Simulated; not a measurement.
# O6W2, PBE with spin-orbit coupling: a self-consistent calculation at fixed positions

Program: an electronic-structure code (development build), plane waves with its own PAW datasets. The cell is strained, with displaced atoms. It was generated, and needn't be a real material.

## Input

Lengths are in Å, energies in eV and positions fractional. Keys for the starting density, mixing and convergence are left out.

```yaml
crystal:
  lattice:
    - [5.69416791, -0.0004714, -0.00039053]
    - [-0.0004714, 5.69524007, 0.00018671]
    - [-0.00026314, 0.0001258, 3.835422]
  atoms:
    - { symbol: O, position: [0.24700801, 0.25027803, 0.48529278] }
    - { symbol: O, position: [0.74798862, 0.75428296, 0.52193856] }
    - { symbol: W, position: [0.24758673, 0.25907205, 0.94297939], spin: 1, spin_axis: [-7.0e-05, 3.0e-05, 1.0] }
    - { symbol: W, position: [0.75106061, 0.76589014, 0.0845786], spin: 1, spin_axis: [-7.0e-05, 3.0e-05, 1.0] }
    - { symbol: O, position: [0.99922616, 0.00247188, 0.01037337] }
    - { symbol: O, position: [0.50223026, 0.99911265, 0.99941989] }
    - { symbol: O, position: [0.50046794, 0.50635657, 0.99834975] }
    - { symbol: O, position: [0.99945955, 0.50023932, 0.00832044] }
kpoints:
  mp_grid: { grid: [3, 3, 5], shift: [0.0, 0.0, 0.5] }
magnetization:
  noncollinear: true
  spin_orbit: true
scf:
  occupations: { method: fermi_dirac }
hamiltonian:
  pseudopotentials: { kind: paw_fr }
  xc: pbe
total_charge: -1
basis:
  ecutwfc: 420
```

## Result

- Free energy: -24217.9812 eV per cell, -3027.2476 eV per atom (its zero depends on the PAW datasets)
- Energy extrapolated to zero smearing: -24217.9377 eV per cell
- Valence electrons: 65
- k-points at the start of the run: 45
- Spin: spinor wavefunctions, with every site's spin moment under 0.01 μB

Electrons near each atom are the smooth valence density's integral over a sphere (radii in Å: O 0.95, W 1.40). The spheres may overlap, only waves up to 11 Å⁻¹ are summed, and the values aren't ionic charges.

| Atom | Electrons |
|---|---|
| O 1 | 5.86 |
| O 2 | 5.93 |
| W 3 | 13.12 |
| W 4 | 13.39 |
| O 5 | 5.71 |
| O 6 | 5.70 |
| O 7 | 5.67 |
| O 8 | 5.68 |

Long-wave Fourier components of the smooth valence density, as its integral over the cell times exp(-iG·r), in electrons:

| h k l | d, Å | Re | Im |
|---|---|---|---|
| 0 1 0 | 5.695 | 0.59 | 0.12 |
| 1 0 0 | 5.694 | 0.26 | 0.12 |
| 1 -1 0 | 4.027 | 28.5 | 2.22 |
| 1 1 0 | 4.026 | -28.5 | 1.12 |
| 0 0 1 | 3.835 | 26.3 | -1.69 |
| 0 1 1 | 3.181 | 5.59 | -1.01 |
| 1 0 -1 | 3.181 | -5.38 | 0.20 |
| 0 1 -1 | 3.181 | -5.33 | 0.22 |
| 1 0 1 | 3.181 | 5.59 | -1.01 |
| 0 2 0 | 2.848 | -4.55 | 1.96 |
| 2 0 0 | 2.847 | -4.72 | -0.47 |
| 1 -1 -1 | 2.777 | 3.05 | 1.91 |
| 1 1 -1 | 2.777 | -3.44 | -0.11 |
| 1 -1 1 | 2.777 | 3.32 | 0.18 |

This state isn't known to be the ground state.
